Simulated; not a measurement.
# Al2Ag2, r2SCAN: a self-consistent calculation at fixed positions

Program: an electronic-structure code (development build), plane waves with its own PAW datasets. The cell matches entry 1546733 of the Crystallography Open Database, at 0.997 times its volume per atom.

## Input

Lengths are in Å, energies in eV and positions fractional. Keys for the starting density, mixing and convergence are left out.

```yaml
crystal:
  lattice:
    - [2.972276, 0.0, 0.0]
    - [-1.486138, 2.57408, 0.0]
    - [-1.486138, 0.858027, 8.951781]
  atoms:
    - { symbol: Al, position: [0.37457, 0.62543, 0.12371] }
    - { symbol: Al, position: [0.62543, 0.37457, 0.87629] }
    - { symbol: Ag, position: [0.8782, 0.1218, 0.6346] }
    - { symbol: Ag, position: [0.1218, 0.8782, 0.3654] }
kpoints:
  mp_grid: { grid: [7, 7, 2], shift: [0.0, 0.0, 0.5] }
magnetization:
  spin_polarized: false
scf:
  occupations: { method: fermi_dirac, width: 0.0171 }
  lower_state_search: "off"
hamiltonian:
  pseudopotentials: { kind: paw }
  xc: r2scan
basis:
  ecutwfc: 500
```

## Result

- Free energy: -16288.8764 eV per cell, -4072.2191 eV per atom (its zero depends on the PAW datasets)
- Energy extrapolated to zero smearing: -16288.8762 eV per cell
- Valence electrons: 44
- k-points at the start of the run: 28
- Spin: not polarised

Electrons near each atom are the smooth valence density's integral over a sphere (radii in Å: Al 1.40, Ag 1.40). The spheres may overlap, only waves up to 11 Å⁻¹ are summed, and the values aren't ionic charges.

| Atom | Electrons |
|---|---|
| Al 1 | 2.07 |
| Al 2 | 2.07 |
| Ag 3 | 18.13 |
| Ag 4 | 18.13 |

Long-wave Fourier components of the smooth valence density, as its integral over the cell times exp(-iG·r), in electrons:

| h k l | d, Å | Re | Im |
|---|---|---|---|
| 0 0 1 | 8.952 | -20.4 | 0.00 |
| 0 0 2 | 4.476 | -3.70 | 0.00 |
| 0 0 3 | 2.984 | 20.1 | 0.00 |
| 0 1 0 | 2.562 | 15.8 | 0.00 |
| 1 0 0 | 2.562 | 15.8 | 0.00 |
| 1 -1 -1 | 2.562 | 15.8 | 0.00 |
| 0 1 1 | 2.528 | 0.90 | 0.00 |
| 1 0 -1 | 2.528 | 0.90 | 0.00 |
| 1 -1 0 | 2.528 | 0.90 | 0.00 |
| 0 1 -1 | 2.404 | -20.8 | 0.00 |
| 1 0 1 | 2.404 | -20.8 | 0.00 |
| 1 -1 -2 | 2.404 | -20.8 | 0.00 |
| 0 1 2 | 2.321 | -15.6 | 0.00 |
| 1 0 -2 | 2.321 | -15.6 | 0.00 |

This state isn't known to be the ground state.
